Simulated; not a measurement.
# CoC2N2S2, r2SCAN: a self-consistent calculation at fixed positions

Program: an electronic-structure code (development build), plane waves with its own PAW datasets. The cell matches entry 4330304 of the Crystallography Open Database, at 0.968 times its volume per atom.

## Input

Lengths are in Å, energies in eV and positions fractional. Keys for the starting density, mixing and convergence are left out.

```yaml
crystal:
  lattice:
    - [5.24108597, 1.84252917, 0.0]
    - [5.24108597, -1.84252917, 0.0]
    - [1.66720142, 0.0, -5.86752927]
  atoms:
    - { symbol: Co, position: [0.0, 0.0, 0.0] }
    - { symbol: C, position: [0.76443, 0.76443, 0.78138] }
    - { symbol: C, position: [0.23557, 0.23557, 0.21862] }
    - { symbol: "N", position: [0.86195, 0.86195, 0.82706] }
    - { symbol: "N", position: [0.13805, 0.13805, 0.17294] }
    - { symbol: S, position: [0.61852, 0.61852, 0.73194] }
    - { symbol: S, position: [0.38148, 0.38148, 0.26806] }
kpoints:
  mp_grid: { grid: [5, 5, 3], shift: [0.0, 0.0, 0.0] }
magnetization:
  spin_polarized: true
scf:
  occupations: { method: fermi_dirac }
hamiltonian:
  pseudopotentials: { kind: paw }
  xc: r2scan
basis:
  ecutwfc: 500
```

## Result

- Free energy: -8214.9989 eV per cell, -1173.5713 eV per atom (its zero depends on the PAW datasets)
- Energy extrapolated to zero smearing: -8214.9978 eV per cell
- Valence electrons: 47
- k-points at the start of the run: 24
- Spin: collinear
- Total spin moment of the cell: about 3.0 μB

Electrons near each atom are the smooth valence density's integral over a sphere (radii in Å: Co 1.39, C 1.06, N 1.02, S 1.32). The spheres may overlap, only waves up to 11 Å⁻¹ are summed, and the values aren't ionic charges. The spin moments are the program's own, from other spheres that don't overlap.

| Atom | Electrons | Spin moment, μB |
|---|---|---|
| Co 1 | 16.38 | 2.43 |
| C 2 | 5.00 | 0.00 |
| C 3 | 5.00 | 0.00 |
| N 4 | 5.47 | 0.03 |
| N 5 | 5.47 | 0.03 |
| S 6 | 5.71 | 0.05 |
| S 7 | 5.71 | 0.05 |

Long-wave Fourier components of the smooth valence density, as its integral over the cell times exp(-iG·r), in electrons:

| h k l | d, Å | Re | Im |
|---|---|---|---|
| 0 0 1 | 5.867 | 19.8 | 0.00 |
| 1 1 0 | 5.042 | 7.96 | 0.00 |
| 1 1 1 | 4.476 | 12.3 | 0.00 |
| 0 1 0 | 3.461 | 13.9 | 0.00 |
| 1 0 0 | 3.461 | 13.9 | 0.00 |
| 1 1 -1 | 3.393 | 12.7 | 0.00 |
| 0 1 1 | 3.112 | 2.40 | 0.00 |
| 1 0 1 | 3.112 | 2.40 | 0.00 |
| 0 0 2 | 2.934 | -0.13 | 0.00 |
| 1 1 2 | 2.904 | 9.67 | 0.00 |
| 0 1 -1 | 2.866 | 26.2 | 0.00 |
| 1 0 -1 | 2.866 | 26.2 | 0.00 |
| 2 2 1 | 2.587 | 13.7 | 0.00 |
| 2 2 0 | 2.521 | 5.29 | 0.00 |

This state isn't known to be the ground state.
